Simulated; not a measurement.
# InH, PBE: a self-consistent calculation at fixed positions

Program: an electronic-structure code (development build), plane waves with its own PAW datasets. The cell is a known structure type with other elements put in, then strained and with its atoms displaced. It was generated, and needn't be a real material.

## Input

Lengths are in Å, energies in eV and positions fractional. Keys for the starting density, mixing and convergence are left out.

```yaml
crystal:
  lattice:
    - [-0.021756, 2.329552, 2.248204]
    - [2.477209, -0.135931, 2.362379]
    - [2.356649, 2.323167, -0.01537]
  atoms:
    - { symbol: In, position: [0.03021, 0.002169, 0.975775] }
    - { symbol: H, position: [0.530129, 0.467372, 0.521657] }
kpoints:
  mp_grid: { grid: [7, 6, 7], shift: [0.0, 0.5, 0.0] }
magnetization:
  spin_polarized: false
scf:
  occupations: { method: fermi_dirac }
  lower_state_search: "off"
hamiltonian:
  pseudopotentials: { kind: paw }
  xc: pbe
basis:
  ecutwfc: 420
```

## Result

- Free energy: -5612.6301 eV per cell, -2806.3150 eV per atom (its zero depends on the PAW datasets)
- Energy extrapolated to zero smearing: -5612.6217 eV per cell
- Valence electrons: 14
- k-points at the start of the run: 147
- Spin: not polarised

Electrons near each atom are the smooth valence density's integral over a sphere (radii in Å: In 1.40, H 0.66). The spheres may overlap, only waves up to 11 Å⁻¹ are summed, and the values aren't ionic charges.

| Atom | Electrons |
|---|---|
| In 1 | 11.44 |
| H 2 | 0.58 |

Long-wave Fourier components of the smooth valence density, as its integral over the cell times exp(-iG·r), in electrons:

| h k l | d, Å | Re | Im |
|---|---|---|---|
| 0 1 0 | 2.887 | 6.65 | -0.23 |
| 1 0 0 | 2.705 | 6.11 | -1.18 |
| 0 0 1 | 2.703 | 6.14 | 1.12 |
| 1 1 1 | 2.677 | 6.15 | -0.27 |
| 0 1 1 | 2.423 | 6.58 | 0.88 |
| 1 0 1 | 2.389 | 6.50 | -0.41 |
| 1 1 0 | 2.309 | 6.14 | -1.14 |
| 1 -1 0 | 1.752 | 4.08 | -0.80 |
| 0 1 -1 | 1.706 | 3.89 | -0.50 |
| 1 2 1 | 1.705 | 3.95 | -0.21 |
| 1 1 2 | 1.654 | 3.71 | 0.28 |
| 1 0 -1 | 1.640 | 3.47 | -1.15 |
| 2 1 1 | 1.618 | 3.46 | -0.87 |
| 0 2 1 | 1.501 | 2.61 | 0.29 |

This state isn't known to be the ground state.
